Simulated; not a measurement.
# ScInAg2, r2SCAN with spin-orbit coupling: a self-consistent calculation at fixed positions

Program: an electronic-structure code (development build), plane waves with its own PAW datasets. The cell matches entry 1509650 of the Crystallography Open Database, at 1.021 times its volume per atom.

## Input

Lengths are in Å, energies in eV and positions fractional. Keys for the starting density, mixing and convergence are left out.

```yaml
crystal:
  lattice:
    - [0.0, 3.382969, 3.382969]
    - [3.382969, 0.0, 3.382969]
    - [3.382969, 3.382969, 0.0]
  atoms:
    - { symbol: Sc, position: [0.5, 0.5, 0.5] }
    - { symbol: In, position: [0.0, 0.0, 0.0] }
    - { symbol: Ag, position: [0.25, 0.25, 0.25] }
    - { symbol: Ag, position: [0.75, 0.75, 0.75] }
kpoints:
  mp_grid: { grid: [5, 5, 5], shift: [0.0, 0.0, 0.0] }
magnetization:
  noncollinear: true
  spin_orbit: true
scf:
  occupations: { method: fermi_dirac }
hamiltonian:
  pseudopotentials: { kind: paw_fr }
  xc: r2scan
basis:
  ecutwfc: 500
```

## Result

- Free energy: -22936.0285 eV per cell, -5734.0071 eV per atom (its zero depends on the PAW datasets)
- Energy extrapolated to zero smearing: -22936.0037 eV per cell
- Valence electrons: 62
- k-points at the start of the run: 10
- Spin: spinor wavefunctions, with every site's spin moment under 0.01 μB

Electrons near each atom are the smooth valence density's integral over a sphere (radii in Å: Sc 1.40, In 1.40, Ag 1.40). The spheres may overlap, only waves up to 11 Å⁻¹ are summed, and the values aren't ionic charges.

| Atom | Electrons |
|---|---|
| Sc 1 | 9.43 |
| In 2 | 11.53 |
| Ag 3 | 18.17 |
| Ag 4 | 18.17 |

Long-wave Fourier components of the smooth valence density, as its integral over the cell times exp(-iG·r), in electrons:

| h k l | d, Å | Re | Im |
|---|---|---|---|
| 0 0 1 | 3.906 | 1.62 | 0.00 |
| 0 1 0 | 3.906 | 1.62 | 0.00 |
| 1 0 0 | 3.906 | 1.62 | 0.00 |
| 1 1 1 | 3.906 | 1.62 | 0.00 |
| 0 1 1 | 3.383 | -12.2 | 0.00 |
| 1 0 1 | 3.383 | -12.2 | 0.00 |
| 1 1 0 | 3.383 | -12.2 | 0.00 |
| 0 1 -1 | 2.392 | 31.7 | 0.00 |
| 1 0 -1 | 2.392 | 31.7 | 0.00 |
| 1 1 2 | 2.392 | 31.7 | 0.00 |
| 1 -1 0 | 2.392 | 31.7 | 0.00 |
| 1 2 1 | 2.392 | 31.7 | 0.00 |
| 2 1 1 | 2.392 | 31.7 | 0.00 |
| 0 1 2 | 2.040 | 0.67 | 0.00 |

This state isn't known to be the ground state.
